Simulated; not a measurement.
# Pa4, PBE: a self-consistent calculation at fixed positions

Program: an electronic-structure code (development build), plane waves with its own PAW datasets. The cell is strained, with displaced atoms. It was generated, and needn't be a real material.

## Input

Lengths are in Å, energies in eV and positions fractional. Keys for the starting density, mixing and convergence are left out.

```yaml
crystal:
  lattice:
    - [-1.867559, 1.957793, 4.88222]
    - [4.032225, -0.033695, 3.388738]
    - [-0.021459, 3.930833, -0.014861]
  atoms:
    - { symbol: Pa, position: [0.998136, 0.998484, 0.994245] }
    - { symbol: Pa, position: [0.995169, 0.504918, 0.496044] }
    - { symbol: Pa, position: [0.487553, 0.244849, 0.73755] }
    - { symbol: Pa, position: [0.494613, 0.753287, 0.265274] }
kpoints:
  mp_grid: { grid: [4, 4, 5], shift: [0.5, 0.5, 0.0] }
magnetization:
  spin_polarized: false
scf:
  occupations: { method: fermi_dirac }
  lower_state_search: "off"
hamiltonian:
  pseudopotentials: { kind: paw }
  xc: pbe
basis:
  ecutwfc: 420
```

## Result

- Free energy: -54591.2762 eV per cell, -13647.8191 eV per atom (its zero depends on the PAW datasets)
- Energy extrapolated to zero smearing: -54591.1171 eV per cell
- Valence electrons: 52
- k-points at the start of the run: 40
- Spin: not polarised

Electrons near each atom are the smooth valence density's integral over a sphere (radii in Å: Pa 1.40). The spheres may overlap, only waves up to 11 Å⁻¹ are summed, and the values aren't ionic charges.

| Atom | Electrons |
|---|---|
| Pa 1 | 9.98 |
| Pa 2 | 9.98 |
| Pa 3 | 9.98 |
| Pa 4 | 9.99 |

Long-wave Fourier components of the smooth valence density, as its integral over the cell times exp(-iG·r), in electrons:

| h k l | d, Å | Re | Im |
|---|---|---|---|
| 0 1 0 | 4.972 | 0.48 | 0.37 |
| 1 0 0 | 4.938 | 0.03 | -0.62 |
| 1 1 0 | 4.279 | -0.77 | 0.12 |
| 1 0 1 | 3.654 | 1.43 | 0.02 |
| 0 0 1 | 3.650 | -1.14 | 0.08 |
| 0 1 -1 | 3.150 | 0.01 | -0.58 |
| 1 1 1 | 3.112 | 0.10 | -0.12 |
| 1 -1 0 | 3.038 | -0.03 | -0.29 |
| 1 -1 1 | 2.801 | 16.2 | 0.84 |
| 0 1 1 | 2.771 | 15.8 | 0.13 |
| 1 2 0 | 2.590 | 13.6 | 0.46 |
| 2 1 0 | 2.575 | 0.48 | 0.07 |
| 1 1 -1 | 2.531 | 12.8 | 0.32 |
| 2 0 1 | 2.525 | -0.82 | -0.17 |

This state isn't known to be the ground state.
